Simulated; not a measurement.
# S8Cu4Cd2Ge2, PBE: a self-consistent calculation at fixed positions

Program: an electronic-structure code (development build), plane waves with its own PAW datasets. The cell is a crystal's, with a point defect. It was generated, and needn't be a real material.

## Input

Lengths are in Å, energies in eV and positions fractional. Keys for the starting density, mixing and convergence are left out.

```yaml
crystal:
  lattice:
    - [7.666162, -0.010958, -0.001759]
    - [-0.009338, 6.707126, 0.067955]
    - [-0.00144, 0.065301, 6.329504]
  atoms:
    - { symbol: S, position: [0.230491, 0.339097, 0.367508] }
    - { symbol: S, position: [0.280016, 0.663426, 0.854243] }
    - { symbol: S, position: [0.777221, 0.334937, 0.363469] }
    - { symbol: S, position: [0.726531, 0.637862, 0.868043] }
    - { symbol: S, position: [0.994783, 0.206314, 0.830782] }
    - { symbol: S, position: [0.515227, 0.813775, 0.346922] }
    - { symbol: Cu, position: [0.264625, 0.318759, 0.979686] }
    - { symbol: Cu, position: [0.237804, 0.686612, 0.523532] }
    - { symbol: Cu, position: [0.729931, 0.322534, 0.990336] }
    - { symbol: Cu, position: [0.761835, 0.687185, 0.501483] }
    - { symbol: S, position: [0.006531, 0.853736, 0.387878] }
    - { symbol: S, position: [0.494246, 0.145129, 0.880023] }
    - { symbol: Cd, position: [0.00529, 0.851443, 0.981581] }
    - { symbol: Cd, position: [0.506673, 0.149238, 0.49157] }
    - { symbol: Ge, position: [0.002169, 0.203242, 0.484849] }
    - { symbol: Ge, position: [0.483065, 0.81262, 0.003576] }
kpoints:
  mp_grid: { grid: [3, 3, 3], shift: [0.0, 0.0, 0.5] }
magnetization:
  spin_polarized: false
scf:
  occupations: { method: methfessel_paxton, width: 0.2347 }
  lower_state_search: "off"
hamiltonian:
  pseudopotentials: { kind: paw }
  xc: pbe
basis:
  ecutwfc: 420
```

## Result

- Free energy: -58821.3305 eV per cell, -3676.3332 eV per atom (its zero depends on the PAW datasets)
- Energy extrapolated to zero smearing: -58821.3308 eV per cell
- Valence electrons: 192
- k-points at the start of the run: 14
- Spin: not polarised

Electrons near each atom are the smooth valence density's integral over a sphere (radii in Å: S 1.32, Cu 1.40, Cd 1.40, Ge 1.40). The spheres may overlap, only waves up to 11 Å⁻¹ are summed, and the values aren't ionic charges.

| Atom | Electrons |
|---|---|
| S 1 | 5.50 |
| S 2 | 5.66 |
| S 3 | 5.55 |
| S 4 | 5.39 |
| S 5 | 5.47 |
| S 6 | 5.50 |
| Cu 7 | 18.61 |
| Cu 8 | 18.73 |
| Cu 9 | 18.68 |
| Cu 10 | 18.60 |
| S 11 | 5.41 |
| S 12 | 5.50 |
| Cd 13 | 18.67 |
| Cd 14 | 18.80 |
| Ge 15 | 13.58 |
| Ge 16 | 13.36 |

Long-wave Fourier components of the smooth valence density, as the integral over the cell of the density times exp(-iG·r), in electrons:

| h k l | d, Å | Re | Im |
|---|---|---|---|
| 1 0 0 | 7.666 | -1.30 | -1.14 |
| 0 1 0 | 6.706 | -0.69 | -0.42 |
| 0 0 1 | 6.329 | -0.82 | 6.41 |
| 1 -1 0 | 5.054 | -2.71 | -8.43 |
| 1 1 0 | 5.040 | 1.15 | 5.96 |
| 1 0 -1 | 4.881 | -3.79 | -3.50 |
| 1 0 1 | 4.879 | 4.21 | -0.91 |
| 0 1 1 | 4.650 | -3.10 | -15.7 |
| 0 1 -1 | 4.556 | 0.88 | -9.98 |
| 1 -1 -1 | 3.980 | 9.76 | -3.20 |
| 1 1 1 | 3.972 | 10.6 | 2.37 |
| 1 -1 1 | 3.920 | 12.3 | -3.47 |
| 1 1 -1 | 3.914 | 16.5 | -3.86 |
| 2 0 0 | 3.833 | -10.3 | -1.34 |

This state isn't known to be the ground state.
